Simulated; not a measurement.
# LiTi, ωPBEh: a self-consistent calculation at fixed positions

Program: an electronic-structure code (development build), plane waves with its own PAW datasets. The cell is a known structure type with other elements put in, at an estimated volume. It was generated, and needn't be a real material.

## Input

Lengths are in Å, energies in eV and positions fractional. Keys for the starting density, mixing and convergence are left out.

```yaml
crystal:
  lattice:
    - [3.01493316, 0.0, 0.0]
    - [0.0, 3.01493316, 0.0]
    - [0.0, 0.0, 3.01493316]
  atoms:
    - { symbol: Li, position: [0.0, 0.0, 0.0], spin: 0.0 }
    - { symbol: Ti, position: [0.5, 0.5, 0.5], spin: 1.0 }
kpoints:
  mp_grid: { grid: [6, 6, 6], shift: [0, 0, 0] }
magnetization:
  spin_polarized: true
scf:
  occupations: { method: gaussian, width: 0.0832 }
hamiltonian:
  pseudopotentials: { kind: paw }
  xc: wpbeh
basis:
  ecutwfc: 420
```

## Result

- Free energy: -2703.4617 eV per cell, -1351.7308 eV per atom (its zero depends on the PAW datasets)
- Energy extrapolated to zero smearing: -2703.4587 eV per cell
- Valence electrons: 15
- k-points at the start of the run: 20
- Spin: collinear
- Total spin moment of the cell: about 1.2 μB

Electrons near each atom are the smooth valence density's integral over a sphere (radii in Å: Li 1.40, Ti 1.40). The spheres may overlap, only waves up to 11 Å⁻¹ are summed, and the values aren't ionic charges. The spin moments are the program's own, from other spheres that don't overlap.

| Atom | Electrons | Spin moment, μB |
|---|---|---|
| Li 1 | 3.43 | 0.05 |
| Ti 2 | 10.80 | 0.81 |

Long-wave Fourier components of the smooth valence density, as its integral over the cell times exp(-iG·r), in electrons:

| h k l | d, Å | Re | Im |
|---|---|---|---|
| 0 0 1 | 3.015 | -5.30 | 0.00 |
| 0 1 0 | 3.015 | -5.30 | 0.00 |
| 1 0 0 | 3.015 | -5.30 | 0.00 |
| 0 1 1 | 2.132 | 6.71 | 0.00 |
| 0 1 -1 | 2.132 | 6.71 | 0.00 |
| 1 0 1 | 2.132 | 6.71 | 0.00 |
| 1 0 -1 | 2.132 | 6.71 | 0.00 |
| 1 1 0 | 2.132 | 6.71 | 0.00 |
| 1 -1 0 | 2.132 | 6.71 | 0.00 |
| 1 1 1 | 1.741 | -2.62 | 0.00 |
| 1 1 -1 | 1.741 | -2.62 | 0.00 |
| 1 -1 1 | 1.741 | -2.62 | 0.00 |
| 1 -1 -1 | 1.741 | -2.62 | 0.00 |
| 0 0 2 | 1.508 | 4.37 | 0.00 |

This state isn't known to be the ground state.
